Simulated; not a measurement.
# Ge2Zr2S2, HSE06: a self-consistent calculation at fixed positions

Program: an electronic-structure code (development build), plane waves with its own PAW datasets. The cell matches entry 1538435 of the Crystallography Open Database, at 0.992 times its volume per atom.

## Input

Lengths are in Å, energies in eV and positions fractional. Keys for the starting density, mixing and convergence are left out.

```yaml
crystal:
  lattice:
    - [3.600565, 0.0, 0.0]
    - [0.0, 3.600565, 0.0]
    - [0.0, 0.0, 7.979092]
  atoms:
    - { symbol: Ge, position: [0.0, 0.0, 0.0] }
    - { symbol: Ge, position: [0.5, 0.5, 0.0] }
    - { symbol: Zr, position: [0.0, 0.5, 0.277] }
    - { symbol: Zr, position: [0.5, 0.0, 0.723] }
    - { symbol: S, position: [0.0, 0.5, 0.622] }
    - { symbol: S, position: [0.5, 0.0, 0.378] }
kpoints:
  mp_grid: { grid: [3, 3, 2], shift: [0, 0, 0] }
magnetization:
  spin_polarized: false
scf:
  occupations: { method: fermi_dirac }
hamiltonian:
  pseudopotentials: { kind: paw }
  xc: hse06
basis:
  ecutwfc: 420
```

## Result

The hybrid ran on the mesh above. Its free energy and density were then corrected to a 5×5×3 mesh, by adding the change that a PBE run showed between the two meshes.

- Free energy: -18776.5412 eV per cell, -3129.4235 eV per atom (its zero depends on the PAW datasets)
- Valence electrons: 64
- k-points at the start of the run: 6
- Spin: not polarised

Electrons near each atom are the smooth valence density's integral over a sphere (radii in Å: Ge 1.40, Zr 1.40, S 1.32). The spheres may overlap, only waves up to 11 Å⁻¹ are summed, and the values aren't ionic charges.

| Atom | Electrons |
|---|---|
| Ge 1 | 13.33 |
| Ge 2 | 13.33 |
| Zr 3 | 9.98 |
| Zr 4 | 9.98 |
| S 5 | 5.51 |
| S 6 | 5.51 |

Long-wave Fourier components of the smooth valence density, as its integral over the cell times exp(-iG·r), in electrons:

| h k l | d, Å | Re | Im |
|---|---|---|---|
| 0 0 1 | 7.979 | 15.0 | 0.00 |
| 0 0 2 | 3.990 | 7.94 | 0.00 |
| 0 1 1 | 3.282 | 0.00 | 8.53 |
| 0 1 -1 | 3.282 | 0.00 | -8.53 |
| 1 0 1 | 3.282 | 0.00 | -8.53 |
| 1 0 -1 | 3.282 | 0.00 | 8.53 |
| 0 1 2 | 2.673 | 0.00 | 0.94 |
| 0 1 -2 | 2.673 | 0.00 | -0.94 |
| 1 0 2 | 2.673 | 0.00 | -0.94 |
| 1 0 -2 | 2.673 | 0.00 | 0.94 |
| 0 0 3 | 2.660 | 25.4 | 0.00 |
| 1 1 0 | 2.546 | 4.30 | 0.00 |
| 1 -1 0 | 2.546 | 4.30 | 0.00 |
| 1 1 1 | 2.425 | 20.8 | 0.00 |

This state isn't known to be the ground state.
